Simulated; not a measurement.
# MnBr2, CAM-B3LYP: a self-consistent calculation at fixed positions

Program: an electronic-structure code (development build), plane waves with its own PAW datasets. The cell matches entry 9009109 of the Crystallography Open Database, at 0.995 times its volume per atom.

## Input

Lengths are in Å, energies in eV and positions fractional. Keys for the starting density, mixing and convergence are left out.

```yaml
crystal:
  lattice:
    - [3.814168, 0.0, 0.0]
    - [-1.907084, 3.303169, 0.0]
    - [0.0, 0.0, 6.18055]
  atoms:
    - { symbol: Mn, position: [0.0, 0.0, 0.0], spin: 4.5 }
    - { symbol: Br, position: [0.33333, 0.66667, 0.25] }
    - { symbol: Br, position: [0.66667, 0.33333, 0.75] }
kpoints:
  mp_grid: { grid: [3, 3, 2], shift: [0, 0, 0] }
magnetization:
  spin_polarized: true
scf:
  occupations: { method: fermi_dirac, width: 0.031 }
hamiltonian:
  pseudopotentials: { kind: paw }
  xc: cam_b3lyp
basis:
  ecutwfc: 420
```

## Result

The hybrid ran on the mesh above. Its free energy and density were then corrected to a 5×5×3 mesh, by adding the change that a BLYP run showed between the two meshes.

- Free energy: -9503.4106 eV per cell, -3167.8035 eV per atom (its zero depends on the PAW datasets)
- Valence electrons: 29
- k-points at the start of the run: 6
- Spin: collinear
- Total spin moment of the cell: about 5.0 μB

Electrons near each atom are the smooth valence density's integral over a sphere (radii in Å: Mn 1.40, Br 1.40). The spheres may overlap, only waves up to 11 Å⁻¹ are summed, and the values aren't ionic charges. The spin moments are the program's own, from other spheres that don't overlap.

| Atom | Electrons | Spin moment, μB |
|---|---|---|
| Mn 1 | 13.79 | 4.55 |
| Br 2 | 6.17 | 0.09 |
| Br 3 | 6.17 | 0.09 |

Long-wave Fourier components of the smooth valence density, as its integral over the cell times exp(-iG·r), in electrons:

| h k l | d, Å | Re | Im |
|---|---|---|---|
| 0 0 1 | 6.181 | 13.3 | 0.00 |
| 0 1 0 | 3.303 | 7.42 | 0.00 |
| 1 0 0 | 3.303 | 7.42 | 0.00 |
| 1 -1 0 | 3.303 | 7.42 | 0.00 |
| 0 0 2 | 3.090 | 4.40 | 0.00 |
| 0 1 1 | 2.913 | 14.8 | 0.00 |
| 0 1 -1 | 2.913 | 5.35 | 0.00 |
| 1 0 1 | 2.913 | 5.35 | 0.00 |
| 1 0 -1 | 2.913 | 14.8 | 0.00 |
| 1 -1 1 | 2.913 | 14.8 | 0.00 |
| 1 -1 -1 | 2.913 | 5.35 | 0.00 |
| 0 1 2 | 2.257 | 9.93 | 0.00 |
| 0 1 -2 | 2.257 | 9.73 | 0.00 |
| 1 0 2 | 2.257 | 9.73 | 0.00 |

This state isn't known to be the ground state.
